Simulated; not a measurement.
# GeMn2AsP, a composed functional: a self-consistent calculation at fixed positions

Program: an electronic-structure code (development build), plane waves with its own PAW datasets. The cell is a crystal's, with a point defect. It was generated, and needn't be a real material.

## Input

Lengths are in Å, energies in eV and positions fractional. Keys for the starting density, mixing and convergence are left out.

```yaml
crystal:
  lattice:
    - [0.024912, 3.740173, -0.020809]
    - [3.73023, 0.024912, -0.007181]
    - [1.890026, 1.918633, -6.51834]
  atoms:
    - { symbol: Ge, position: [0.981773, 0.053315, 0.026397] }
    - { symbol: Mn, position: [0.732107, 0.268569, 0.499392] }
    - { symbol: Mn, position: [0.292664, 0.748668, 0.509244] }
    - { symbol: As, position: [0.273806, 0.346112, 0.327627] }
    - { symbol: P, position: [0.729675, 0.690614, 0.657186] }
kpoints:
  mp_grid: { grid: [5, 5, 3], shift: [0.0, 0.0, 0.0] }
magnetization:
  spin_polarized: false
scf:
  occupations: { method: cold, width: 0.042 }
  lower_state_search: "off"
hamiltonian:
  pseudopotentials: { kind: paw }
  xc: { exchange: { slater: 0.12, rpbe: 0.88 }, correlation: lyp }
basis:
  ecutwfc: 420
```

## Result

- Free energy: -17670.9901 eV per cell, -3534.1980 eV per atom (its zero depends on the PAW datasets)
- Energy extrapolated to zero smearing: -17670.9895 eV per cell
- Valence electrons: 64
- k-points at the start of the run: 38
- Spin: not polarised

Electrons near each atom are the smooth valence density's integral over a sphere (radii in Å: Ge 1.40, Mn 1.40, As 1.40, P 1.39). The spheres may overlap, only waves up to 11 Å⁻¹ are summed, and the values aren't ionic charges.

| Atom | Electrons |
|---|---|
| Ge 1 | 12.32 |
| Mn 2 | 15.71 |
| Mn 3 | 15.58 |
| As 4 | 14.89 |
| P 5 | 5.43 |

Long-wave Fourier components of the smooth valence density, as its integral over the cell times exp(-iG·r), in electrons:

| h k l | d, Å | Re | Im |
|---|---|---|---|
| 0 0 1 | 6.504 | -23.6 | -9.95 |
| 1 0 1 | 3.605 | 4.59 | 3.96 |
| 0 1 1 | 3.589 | 3.30 | 2.82 |
| 1 0 0 | 3.584 | 4.05 | -7.05 |
| 0 1 0 | 3.582 | 1.16 | -10.2 |
| 0 0 2 | 3.252 | 24.7 | 2.36 |
| 1 0 2 | 2.848 | 14.4 | 2.46 |
| 0 1 2 | 2.833 | 18.5 | -5.83 |
| 0 1 -1 | 2.822 | 22.1 | -3.08 |
| 1 0 -1 | 2.817 | 22.5 | 4.87 |
| 1 1 1 | 2.659 | -0.70 | 2.08 |
| 1 -1 0 | 2.623 | -1.14 | 7.99 |
| 1 1 2 | 2.470 | 23.3 | -15.3 |
| 1 1 0 | 2.452 | 18.8 | 1.24 |

This state isn't known to be the ground state.
